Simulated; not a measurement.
# C2Eu, LDA: a self-consistent calculation at fixed positions

Program: an electronic-structure code (development build), plane waves with its own PAW datasets. The cell is a known structure type with other elements put in, at an estimated volume. It was generated, and needn't be a real material.

## Input

Lengths are in Å, energies in eV and positions fractional. Keys for the starting density, mixing and convergence are left out.

```yaml
crystal:
  lattice:
    - [0.0, 3.851891, 0.0]
    - [3.851891, 0.0, 0.0]
    - [1.925945, 1.925945, -3.249706]
  atoms:
    - { symbol: C, position: [0.396, 0.396, 0.208] }
    - { symbol: C, position: [0.604, 0.604, 0.792] }
    - { symbol: Eu, position: [0.0, 0.0, 0.0] }
kpoints:
  mp_grid: { grid: [5, 5, 6], shift: [0.5, 0.5, 0.5] }
magnetization:
  spin_polarized: false
scf:
  occupations: { method: fermi_dirac }
  lower_state_search: "off"
hamiltonian:
  pseudopotentials: { kind: paw }
  xc: lda
basis:
  ecutwfc: 420
```

## Result

- Free energy: -9045.5661 eV per cell, -3015.1887 eV per atom (its zero depends on the PAW datasets)
- Energy extrapolated to zero smearing: -9045.1704 eV per cell
- Valence electrons: 25
- k-points at the start of the run: 45
- Spin: not polarised

Electrons near each atom are the smooth valence density's integral over a sphere (radii in Å: C 1.06, Eu 1.40). The spheres may overlap, only waves up to 11 Å⁻¹ are summed, and the values aren't ionic charges.

| Atom | Electrons |
|---|---|
| C 1 | 4.01 |
| C 2 | 4.01 |
| Eu 3 | 14.70 |

Long-wave Fourier components of the smooth valence density, as its integral over the cell times exp(-iG·r), in electrons:

| h k l | d, Å | Re | Im |
|---|---|---|---|
| 0 1 0 | 3.314 | 6.35 | 0.00 |
| 1 0 0 | 3.314 | 6.35 | 0.00 |
| 0 1 1 | 3.314 | 6.35 | 0.00 |
| 1 0 1 | 3.314 | 6.35 | 0.00 |
| 0 0 1 | 3.250 | 11.4 | 0.00 |
| 1 1 1 | 2.724 | 13.0 | 0.00 |
| 1 -1 0 | 2.724 | 13.0 | 0.00 |
| 1 1 0 | 2.087 | 6.96 | 0.00 |
| 1 1 2 | 2.087 | 6.96 | 0.00 |
| 1 -1 1 | 2.087 | 6.96 | 0.00 |
| 1 -1 -1 | 2.087 | 6.96 | 0.00 |
| 0 2 1 | 1.926 | 7.72 | 0.00 |
| 2 0 1 | 1.926 | 7.72 | 0.00 |
| 0 1 2 | 1.888 | 6.01 | 0.00 |

This state isn't known to be the ground state.
